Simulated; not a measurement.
# K2As2O8H4, PBE: a self-consistent calculation at fixed positions

Program: an electronic-structure code (development build), plane waves with its own PAW datasets. The cell is a known structure type with other elements put in, at an estimated volume. It was generated, and needn't be a real material.

## Input

Lengths are in Å, energies in eV and positions fractional. Keys for the starting density, mixing and convergence are left out.

```yaml
crystal:
  lattice:
    - [-3.770083, 3.770083, 3.536673]
    - [3.770083, -3.770083, 3.536673]
    - [3.770083, 3.770083, -3.536673]
  atoms:
    - { symbol: K, position: [0.5, 0.5, 0.0] }
    - { symbol: K, position: [0.25, 0.75, 0.5] }
    - { symbol: As, position: [0.0, 0.0, 0.0] }
    - { symbol: As, position: [0.75, 0.25, 0.5] }
    - { symbol: O, position: [0.22, 0.283, 0.225] }
    - { symbol: O, position: [0.717, 0.942, 0.937] }
    - { symbol: O, position: [0.058, 0.995, 0.775] }
    - { symbol: O, position: [0.005, 0.78, 0.063] }
    - { symbol: O, position: [0.53, 0.255, 0.563] }
    - { symbol: O, position: [0.033, 0.47, 0.725] }
    - { symbol: O, position: [0.692, 0.967, 0.437] }
    - { symbol: O, position: [0.745, 0.308, 0.275] }
    - { symbol: H, position: [0.375, 0.27, 0.395] }
    - { symbol: H, position: [0.73, 0.125, 0.105] }
    - { symbol: H, position: [0.875, 0.98, 0.605] }
    - { symbol: H, position: [0.02, 0.625, 0.895] }
kpoints:
  mp_grid: { grid: [4, 4, 4], shift: [0.0, 0.0, 0.0] }
magnetization:
  spin_polarized: false
scf:
  occupations: { method: fermi_dirac }
  lower_state_search: "off"
hamiltonian:
  pseudopotentials: { kind: paw }
  xc: pbe
basis:
  ecutwfc: 420
```

## Result

- Free energy: -17389.4661 eV per cell, -1086.8416 eV per atom (its zero depends on the PAW datasets)
- Energy extrapolated to zero smearing: -17389.4661 eV per cell
- Valence electrons: 100
- k-points at the start of the run: 13
- Spin: not polarised

Electrons near each atom are the smooth valence density's integral over a sphere (radii in Å: K 1.40, As 1.40, O 0.95, H 0.66). The spheres may overlap, only waves up to 11 Å⁻¹ are summed, and the values aren't ionic charges.

| Atom | Electrons |
|---|---|
| K 1 | 7.84 |
| K 2 | 7.84 |
| As 3 | 18.60 |
| As 4 | 18.60 |
| O 5 | 5.95 |
| O 6 | 5.95 |
| O 7 | 5.95 |
| O 8 | 5.95 |
| O 9 | 5.95 |
| O 10 | 5.95 |
| O 11 | 5.95 |
| O 12 | 5.95 |
| H 13 | 0.70 |
| H 14 | 0.70 |
| H 15 | 0.70 |
| H 16 | 0.70 |

Long-wave Fourier components of the smooth valence density, as its integral over the cell times exp(-iG·r), in electrons:

| h k l | d, Å | Re | Im |
|---|---|---|---|
| 0 1 0 | 5.159 | 14.5 | -14.5 |
| 0 1 -1 | 5.159 | 14.5 | 14.5 |
| 1 0 0 | 5.159 | 14.5 | 14.5 |
| 1 0 -1 | 5.159 | 14.5 | -14.5 |
| 1 -1 1 | 3.770 | 38.7 | 0.00 |
| 1 -1 -1 | 3.770 | 38.7 | 0.00 |
| 0 1 1 | 3.044 | 1.12 | 16.3 |
| 0 1 -2 | 3.044 | 16.3 | -1.12 |
| 1 0 1 | 3.044 | 16.3 | -1.12 |
| 1 0 -2 | 3.044 | 1.12 | 16.3 |
| 1 -2 0 | 3.044 | 16.3 | -1.12 |
| 1 -2 1 | 3.044 | 1.12 | 16.3 |
| 2 -1 0 | 3.044 | 1.12 | -16.3 |
| 2 -1 -1 | 3.044 | 16.3 | 1.12 |

This state isn't known to be the ground state.
